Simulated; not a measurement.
# C2H6, r2SCAN: a self-consistent calculation at fixed positions

Program: an electronic-structure code (development build), plane waves with its own PAW datasets. The system is an isolated atom, molecule or cluster in a periodic box.

## Input

Lengths are in Å, energies in eV and positions fractional. Keys for the starting density, mixing and convergence are left out.

```yaml
crystal:
  lattice:
    - [10.716649, 0.0, 0.0]
    - [0.0, 11.302548, 0.0]
    - [0.0, 0.0, 11.407493]
  atoms:
    - { symbol: C, position: [0.545053183, 0.539671903, 0.552118905], spin: 0.5 }
    - { symbol: C, position: [0.470763935, 0.484743302, 0.466800649], spin: 0.5 }
    - { symbol: H, position: [0.593062991, 0.618514822, 0.511455559] }
    - { symbol: H, position: [0.496942298, 0.558648762, 0.626098521] }
    - { symbol: H, position: [0.624124976, 0.482107867, 0.569932714] }
    - { symbol: H, position: [0.375875024, 0.507039771, 0.464725637] }
    - { symbol: H, position: [0.501165007, 0.494428576, 0.373901479] }
    - { symbol: H, position: [0.467610854, 0.381485178, 0.477880406] }
kpoints:
  mp_grid: { grid: [1, 1, 1], shift: [0.0, 0.0, 0.0] }
magnetization:
  spin_polarized: true
scf:
  occupations: { method: gaussian, width: 0.1353 }
hamiltonian:
  pseudopotentials: { kind: paw }
  xc: r2scan
basis:
  ecutwfc: 500
total_charge: -1
```

## Result

- Free energy: -601.2815 eV per cell, -75.1602 eV per atom (its zero depends on the PAW datasets)
- Energy extrapolated to zero smearing: -601.2693 eV per cell
- Valence electrons: 15
- k-points at the start of the run: 1
- Spin: collinear, with every site's spin moment under 0.01 μB

Electrons near each atom are the smooth valence density's integral over a sphere (radii in Å: C 1.06, H 0.66). The spheres may overlap, only waves up to 11 Å⁻¹ are summed, and the values aren't ionic charges.

| Atom | Electrons |
|---|---|
| C 1 | 4.88 |
| C 2 | 4.77 |
| H 3 | 0.84 |
| H 4 | 0.99 |
| H 5 | 0.89 |
| H 6 | 0.94 |
| H 7 | 0.86 |
| H 8 | 0.80 |

Long-wave Fourier components of the smooth valence density, as its integral over the cell times exp(-iG·r), in electrons:

| h k l | d, Å | Re | Im |
|---|---|---|---|
| 0 0 1 | 11.408 | -12.6 | 0.56 |
| 0 1 0 | 11.303 | -12.8 | 0.83 |
| 1 0 0 | 10.717 | -12.5 | 0.71 |
| 0 1 1 | 8.029 | 10.7 | -1.17 |
| 0 1 -1 | 8.029 | 12.1 | -0.19 |
| 1 0 1 | 7.811 | 10.2 | -1.04 |
| 1 0 -1 | 7.811 | 12.1 | -0.14 |
| 1 1 0 | 7.777 | 10.7 | -1.25 |
| 1 -1 0 | 7.777 | 12.1 | 0.13 |
| 1 1 1 | 6.426 | -7.96 | 1.33 |
| 1 1 -1 | 6.426 | -11.1 | 0.69 |
| 1 -1 1 | 6.426 | -10.7 | 0.34 |
| 1 -1 -1 | 6.426 | -11.1 | -0.53 |
| 0 0 2 | 5.704 | 8.98 | -0.89 |

This state isn't known to be the ground state.
